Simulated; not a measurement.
# CuLaS2, r2SCAN0: a self-consistent calculation at fixed positions

Program: an electronic-structure code (development build), plane waves with its own PAW datasets. The cell is a known structure type with other elements put in, then strained and with its atoms displaced. It was generated, and needn't be a real material.

## Input

Lengths are in Å, energies in eV and positions fractional. Keys for the starting density, mixing and convergence are left out.

```yaml
crystal:
  lattice:
    - [2.210671, 3.568924, 0.074809]
    - [-2.203248, 3.564639, -0.058306]
    - [0.204594, -2.363033, 6.339073]
  atoms:
    - { symbol: Cu, position: [0.996656, 0.019255, 0.996618], spin: 1.0 }
    - { symbol: La, position: [0.506054, 0.485862, 0.488855] }
    - { symbol: S, position: [0.12934, 0.091463, 0.321653] }
    - { symbol: S, position: [0.861352, 0.92489, 0.659611] }
kpoints:
  mp_grid: { grid: [3, 3, 2], shift: [0, 0, 0] }
magnetization:
  spin_polarized: true
scf:
  occupations: { method: fermi_dirac, width: 0.0272 }
hamiltonian:
  pseudopotentials: { kind: paw }
  xc: r2scan0
basis:
  ecutwfc: 500
```

## Result

The hybrid ran on the mesh above. Its free energy and density were then corrected to a 5×5×3 mesh, by adding the change that an r2SCAN run showed between the two meshes.

- Free energy: -14710.1995 eV per cell, -3677.5499 eV per atom (its zero depends on the PAW datasets)
- Valence electrons: 42
- k-points at the start of the run: 10
- Spin: collinear, with every site's spin moment under 0.01 μB

Electrons near each atom are the smooth valence density's integral over a sphere (radii in Å: Cu 1.40, La 1.40, S 1.32). The spheres may overlap, only waves up to 11 Å⁻¹ are summed, and the values aren't ionic charges.

| Atom | Electrons |
|---|---|
| Cu 1 | 18.75 |
| La 2 | 8.34 |
| S 3 | 5.75 |
| S 4 | 5.68 |

Long-wave Fourier components of the smooth valence density, as its integral over the cell times exp(-iG·r), in electrons:

| h k l | d, Å | Re | Im |
|---|---|---|---|
| 0 0 1 | 6.335 | 4.38 | -0.50 |
| 1 0 0 | 3.721 | 15.3 | 0.69 |
| 0 1 0 | 3.641 | 16.5 | -2.70 |
| 0 1 -1 | 3.547 | 20.6 | -2.12 |
| 1 1 -1 | 3.503 | 15.5 | -2.20 |
| 1 0 -1 | 3.425 | 22.4 | -0.59 |
| 1 1 0 | 3.344 | 21.1 | -1.31 |
| 0 0 2 | 3.168 | 16.3 | 0.88 |
| 1 0 1 | 3.028 | 13.4 | 0.26 |
| 0 1 1 | 2.872 | 13.7 | -0.86 |
| 1 1 -2 | 2.846 | 13.3 | -1.69 |
| 0 1 -2 | 2.739 | 6.36 | -1.39 |
| 1 1 1 | 2.607 | 6.62 | -1.59 |
| 1 0 -2 | 2.599 | 6.53 | 0.62 |

This state isn't known to be the ground state.
